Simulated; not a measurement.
# B8Os6Sc2, r2SCAN: a self-consistent calculation at fixed positions

Program: an electronic-structure code (development build), plane waves with its own PAW datasets. The cell is strained, with displaced atoms. It was generated, and needn't be a real material.

## Input

Lengths are in Å, energies in eV and positions fractional. Keys for the starting density, mixing and convergence are left out.

```yaml
crystal:
  lattice:
    - [3.031399, 0.096377, -0.093745]
    - [1.323014, -5.986688, 0.041732]
    - [0.311996, 0.147497, -9.807021]
  atoms:
    - { symbol: B, position: [0.67284, 0.686621, 0.755327] }
    - { symbol: B, position: [0.338163, 0.288567, 0.255284] }
    - { symbol: Os, position: [0.227178, 0.591656, 0.384604] }
    - { symbol: Os, position: [0.834461, 0.397489, 0.899394] }
    - { symbol: Os, position: [0.795, 0.397953, 0.611793] }
    - { symbol: Os, position: [0.225015, 0.606385, 0.111012] }
    - { symbol: B, position: [0.353813, 0.25565, 0.762767] }
    - { symbol: B, position: [0.655373, 0.736873, 0.255761] }
    - { symbol: Sc, position: [0.535102, 0.021762, 0.000584] }
    - { symbol: Sc, position: [0.486026, 0.003829, 0.513526] }
    - { symbol: B, position: [0.184058, 0.681405, 0.892881] }
    - { symbol: B, position: [0.867295, 0.294762, 0.393383] }
    - { symbol: B, position: [0.851449, 0.309602, 0.08792] }
    - { symbol: B, position: [0.196045, 0.690751, 0.619259] }
    - { symbol: Os, position: [0.033682, 0.981159, 0.756818] }
    - { symbol: Os, position: [0.989265, 0.992891, 0.253878] }
kpoints:
  mp_grid: { grid: [6, 3, 2], shift: [0.5, 0.0, 0.5] }
magnetization:
  spin_polarized: false
scf:
  occupations: { method: gaussian, width: 0.0298 }
  lower_state_search: "off"
hamiltonian:
  pseudopotentials: { kind: paw }
  xc: r2scan
basis:
  ecutwfc: 500
```

## Result

- Free energy: -73924.0627 eV per cell, -4620.2539 eV per atom (its zero depends on the PAW datasets)
- Energy extrapolated to zero smearing: -73924.0610 eV per cell
- Valence electrons: 142
- k-points at the start of the run: 18
- Spin: not polarised

Electrons near each atom are the smooth valence density's integral over a sphere (radii in Å: B 1.15, Os 1.40, Sc 1.40). The spheres may overlap, only waves up to 11 Å⁻¹ are summed, and the values aren't ionic charges.

| Atom | Electrons |
|---|---|
| B 1 | 3.09 |
| B 2 | 2.93 |
| Os 3 | 15.20 |
| Os 4 | 15.51 |
| Os 5 | 15.13 |
| Os 6 | 15.22 |
| B 7 | 3.29 |
| B 8 | 3.49 |
| Sc 9 | 9.77 |
| Sc 10 | 9.70 |
| B 11 | 3.04 |
| B 12 | 3.03 |
| B 13 | 3.16 |
| B 14 | 2.99 |
| Os 15 | 15.31 |
| Os 16 | 15.28 |

Long-wave Fourier components of the smooth valence density, as its integral over the cell times exp(-iG·r), in electrons:

| h k l | d, Å | Re | Im |
|---|---|---|---|
| 0 0 1 | 9.790 | 1.69 | 0.20 |
| 0 1 0 | 6.024 | -3.65 | 0.04 |
| 0 1 -1 | 5.193 | -14.0 | -1.56 |
| 0 1 1 | 5.070 | 13.4 | 0.43 |
| 0 0 2 | 4.895 | -5.24 | 0.79 |
| 0 1 -2 | 3.850 | -14.2 | -4.60 |
| 0 1 2 | 3.750 | -12.2 | -5.04 |
| 0 0 3 | 3.263 | 2.97 | 2.55 |
| 0 2 0 | 3.012 | 32.4 | 0.48 |
| 1 0 0 | 2.976 | 15.2 | -2.16 |
| 0 1 -3 | 2.902 | -17.0 | -2.75 |
| 1 0 1 | 2.902 | -13.9 | 2.89 |
| 0 2 -1 | 2.901 | 18.1 | -1.27 |
| 1 1 0 | 2.889 | 17.2 | 0.07 |

This state isn't known to be the ground state.
